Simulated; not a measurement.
# Nd4Fe2BGe4, PBE: a self-consistent calculation at fixed positions

Program: an electronic-structure code (development build), plane waves with its own PAW datasets. The cell is a known structure type with other elements put in, then strained and with its atoms displaced. It was generated, and needn't be a real material.

## Input

Lengths are in Å, energies in eV and positions fractional. Keys for the starting density, mixing and convergence are left out.

```yaml
crystal:
  lattice:
    - [0.009753, 4.169322, 0.031478]
    - [7.705263, -2.066632, -0.041098]
    - [2.066604, -0.045489, -6.610208]
  atoms:
    - { symbol: Nd, position: [0.308716, 0.694582, 0.949591] }
    - { symbol: Nd, position: [0.64272, 0.292001, 0.080963] }
    - { symbol: Nd, position: [0.594235, 0.20632, 0.642129] }
    - { symbol: Nd, position: [0.384573, 0.826129, 0.37013] }
    - { symbol: Fe, position: [0.273795, 0.480463, 0.338873] }
    - { symbol: Fe, position: [0.73533, 0.555702, 0.612968] }
    - { symbol: B, position: [0.014379, 0.032679, 0.971476] }
    - { symbol: Ge, position: [0.023803, 0.121423, 0.349013] }
    - { symbol: Ge, position: [0.914195, 0.852397, 0.650374] }
    - { symbol: Ge, position: [0.271172, 0.408015, 0.729286] }
    - { symbol: Ge, position: [0.80703, 0.621203, 0.286565] }
kpoints:
  mp_grid: { grid: [5, 3, 3], shift: [0.0, 0.0, 0.5] }
magnetization:
  spin_polarized: false
scf:
  occupations: { method: fermi_dirac }
  lower_state_search: "off"
hamiltonian:
  pseudopotentials: { kind: paw }
  xc: pbe
basis:
  ecutwfc: 420
```

## Result

- Free energy: -55615.6131 eV per cell, -5055.9648 eV per atom (its zero depends on the PAW datasets)
- Energy extrapolated to zero smearing: -55614.6057 eV per cell
- Valence electrons: 147
- k-points at the start of the run: 23
- Spin: not polarised

Electrons near each atom are the smooth valence density's integral over a sphere (radii in Å: Nd 1.40, Fe 1.40, B 1.15, Ge 1.40). The spheres may overlap, only waves up to 11 Å⁻¹ are summed, and the values aren't ionic charges.

| Atom | Electrons |
|---|---|
| Nd 1 | 11.64 |
| Nd 2 | 11.63 |
| Nd 3 | 11.74 |
| Nd 4 | 11.74 |
| Fe 5 | 15.99 |
| Fe 6 | 16.46 |
| B 7 | 2.16 |
| Ge 8 | 13.14 |
| Ge 9 | 13.18 |
| Ge 10 | 13.60 |
| Ge 11 | 13.61 |

Long-wave Fourier components of the smooth valence density, as its integral over the cell times exp(-iG·r), in electrons:

| h k l | d, Å | Re | Im |
|---|---|---|---|
| 0 1 0 | 7.351 | -28.1 | 4.87 |
| 0 0 1 | 6.603 | -30.2 | -3.74 |
| 0 1 1 | 5.871 | 5.04 | -4.98 |
| 0 1 -1 | 4.309 | 1.64 | -4.29 |
| 1 0 0 | 4.020 | -0.97 | 1.07 |
| 1 -1 0 | 4.001 | 15.4 | -2.51 |
| 0 2 1 | 3.724 | -33.7 | -1.45 |
| 0 2 0 | 3.675 | 0.93 | -5.88 |
| 1 -1 -1 | 3.579 | -27.6 | -2.75 |
| 1 0 1 | 3.542 | -13.6 | -11.4 |
| 0 1 2 | 3.422 | 3.52 | 5.67 |
| 1 0 -1 | 3.335 | -1.22 | -2.53 |
| 0 0 2 | 3.301 | -20.0 | -0.42 |
| 1 -1 1 | 3.284 | -7.76 | 8.43 |

This state isn't known to be the ground state.
